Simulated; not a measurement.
# MoBaFe2O5, PBE +U: a self-consistent calculation at fixed positions

Program: an electronic-structure code (development build), plane waves with its own PAW datasets. The cell is a known structure type with other elements put in, then strained and with its atoms displaced. It was generated, and needn't be a real material.

## Input

Lengths are in Å, energies in eV and positions fractional. Keys for the starting density, mixing and convergence are left out.

```yaml
crystal:
  lattice:
    - [3.813233, -0.0946, -0.085307]
    - [-0.094248, 3.793791, 0.063537]
    - [-0.164206, 0.122758, 7.41128]
  atoms:
    - { symbol: Mo, position: [0.988454, 0.012854, 0.505918] }
    - { symbol: Ba, position: [0.026889, 0.001515, 0.976062] }
    - { symbol: Fe, position: [0.515748, 0.523945, 0.234744] }
    - { symbol: Fe, position: [0.48475, 0.501667, 0.744866] }
    - { symbol: O, position: [0.528258, 0.50775, 0.005954] }
    - { symbol: O, position: [0.506342, 0.987985, 0.305646] }
    - { symbol: O, position: [0.509482, 0.965891, 0.696831] }
    - { symbol: O, position: [0.012734, 0.484056, 0.316804] }
    - { symbol: O, position: [0.974327, 0.459926, 0.729829] }
kpoints:
  mp_grid: { grid: [5, 5, 3], shift: [0.5, 0.5, 0.5] }
magnetization:
  spin_polarized: true
scf:
  occupations: { method: fermi_dirac, width: 0.113 }
hamiltonian:
  pseudopotentials: { kind: paw }
  xc: pbe
  hubbard:
    projectors: all-electron-ortho-atomic
    sites:
      - { species: Fe, l: d, u_eff: 3.64 }
      - { species: Mo, l: d, u_eff: 2.08 }
basis:
  ecutwfc: 420
```

## Result

- Free energy: -22697.2847 eV per cell, -2521.9205 eV per atom (its zero depends on the PAW datasets)
- Energy extrapolated to zero smearing: -22697.2451 eV per cell
- Valence electrons: 86
- k-points at the start of the run: 38
- Spin: collinear
- Total spin moment of the cell: about -2.6 μB

Electrons near each atom are the smooth valence density's integral over a sphere (radii in Å: Mo 1.40, Ba 1.40, Fe 1.40, O 0.95). The spheres may overlap, only waves up to 11 Å⁻¹ are summed, and the values aren't ionic charges. The spin moments are the program's own, from other spheres that don't overlap.

| Atom | Electrons | Spin moment, μB |
|---|---|---|
| Mo 1 | 12.11 | -1.85 |
| Ba 2 | 7.52 | -0.01 |
| Fe 3 | 16.80 | -2.68 |
| Fe 4 | 16.67 | 2.82 |
| O 5 | 5.87 | -0.06 |
| O 6 | 5.67 | 0.05 |
| O 7 | 5.75 | 0.05 |
| O 8 | 5.65 | 0.04 |
| O 9 | 5.74 | 0.04 |

Long-wave Fourier components of the smooth valence density, as its integral over the cell times exp(-iG·r), in electrons:

| h k l | d, Å | Re | Im |
|---|---|---|---|
| 0 0 1 | 7.403 | -4.52 | 1.98 |
| 1 0 0 | 3.807 | -16.1 | 1.67 |
| 0 1 0 | 3.789 | -16.0 | 1.17 |
| 0 0 2 | 3.701 | -22.0 | -0.20 |
| 1 0 -1 | 3.447 | -10.5 | -1.86 |
| 0 1 1 | 3.417 | -8.74 | 1.56 |
| 0 1 -1 | 3.330 | -12.3 | 0.39 |
| 1 0 1 | 3.328 | -7.95 | 1.00 |
| 1 -1 0 | 2.753 | 18.8 | 4.58 |
| 1 0 -2 | 2.713 | 25.2 | -5.32 |
| 0 1 2 | 2.691 | 27.1 | -0.28 |
| 1 -1 -1 | 2.627 | 6.56 | -3.04 |
| 1 1 0 | 2.623 | 17.7 | -5.65 |
| 0 1 -2 | 2.607 | 25.0 | -3.02 |

This state isn't known to be the ground state.
